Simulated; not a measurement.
# O2Rb2Hg, PBEsol: a self-consistent calculation at fixed positions

Program: an electronic-structure code (development build), plane waves with its own PAW datasets. The cell is disordered. It was generated, and needn't be a real material.

## Input

Lengths are in Å, energies in eV and positions fractional. Keys for the starting density, mixing and convergence are left out.

```yaml
crystal:
  lattice:
    - [4.263353, -0.964099, 0.266999]
    - [-0.462901, 6.143727, -0.392379]
    - [0.09061, -1.203535, 5.210749]
  atoms:
    - { symbol: O, position: [0.273434, 0.887425, 0.022186] }
    - { symbol: O, position: [0.79324, 0.460083, 0.73993] }
    - { symbol: Rb, position: [0.862885, 0.17943, 0.196854] }
    - { symbol: Rb, position: [0.156581, 0.819991, 0.51344] }
    - { symbol: Hg, position: [0.298624, 0.511017, 0.851873] }
kpoints:
  mp_grid: { grid: [4, 3, 4], shift: [0.0, 0.0, 0.0] }
magnetization:
  spin_polarized: false
scf:
  occupations: { method: fermi_dirac, width: 0.0377 }
  lower_state_search: "off"
hamiltonian:
  pseudopotentials: { kind: paw }
  xc: pbesol
basis:
  ecutwfc: 420
```

## Result

- Free energy: -21221.5705 eV per cell, -4244.3141 eV per atom (its zero depends on the PAW datasets)
- Energy extrapolated to zero smearing: -21221.5670 eV per cell
- Valence electrons: 50
- k-points at the start of the run: 26
- Spin: not polarised

Electrons near each atom are the smooth valence density's integral over a sphere (radii in Å: O 0.95, Rb 1.40, Hg 1.40). The spheres may overlap, only waves up to 11 Å⁻¹ are summed, and the values aren't ionic charges.

| Atom | Electrons |
|---|---|
| O 1 | 5.46 |
| O 2 | 5.43 |
| Rb 3 | 7.48 |
| Rb 4 | 7.50 |
| Hg 5 | 18.52 |

Long-wave Fourier components of the smooth valence density, as the integral over the cell of the density times exp(-iG·r), in electrons:

| h k l | d, Å | Re | Im |
|---|---|---|---|
| 0 1 0 | 5.688 | -12.4 | 3.51 |
| 0 0 1 | 5.119 | 11.0 | 12.6 |
| 0 1 -1 | 4.430 | -2.00 | 17.8 |
| 1 0 0 | 4.179 | 3.03 | -15.3 |
| 1 -1 0 | 3.918 | -8.25 | 6.70 |
| 1 -1 1 | 3.512 | -2.03 | 13.4 |
| 0 1 1 | 3.386 | -8.97 | -19.8 |
| 1 0 1 | 3.309 | 3.86 | -12.2 |
| 1 0 -1 | 3.169 | -13.0 | -3.07 |
| 1 1 0 | 2.999 | 15.0 | 2.76 |
| 0 2 0 | 2.844 | 11.2 | 4.83 |
| 0 2 -1 | 2.822 | 12.3 | -15.8 |
| 1 -1 -1 | 2.822 | 2.47 | 6.88 |
| 1 -2 1 | 2.746 | 3.13 | -2.31 |

This state isn't known to be the ground state.
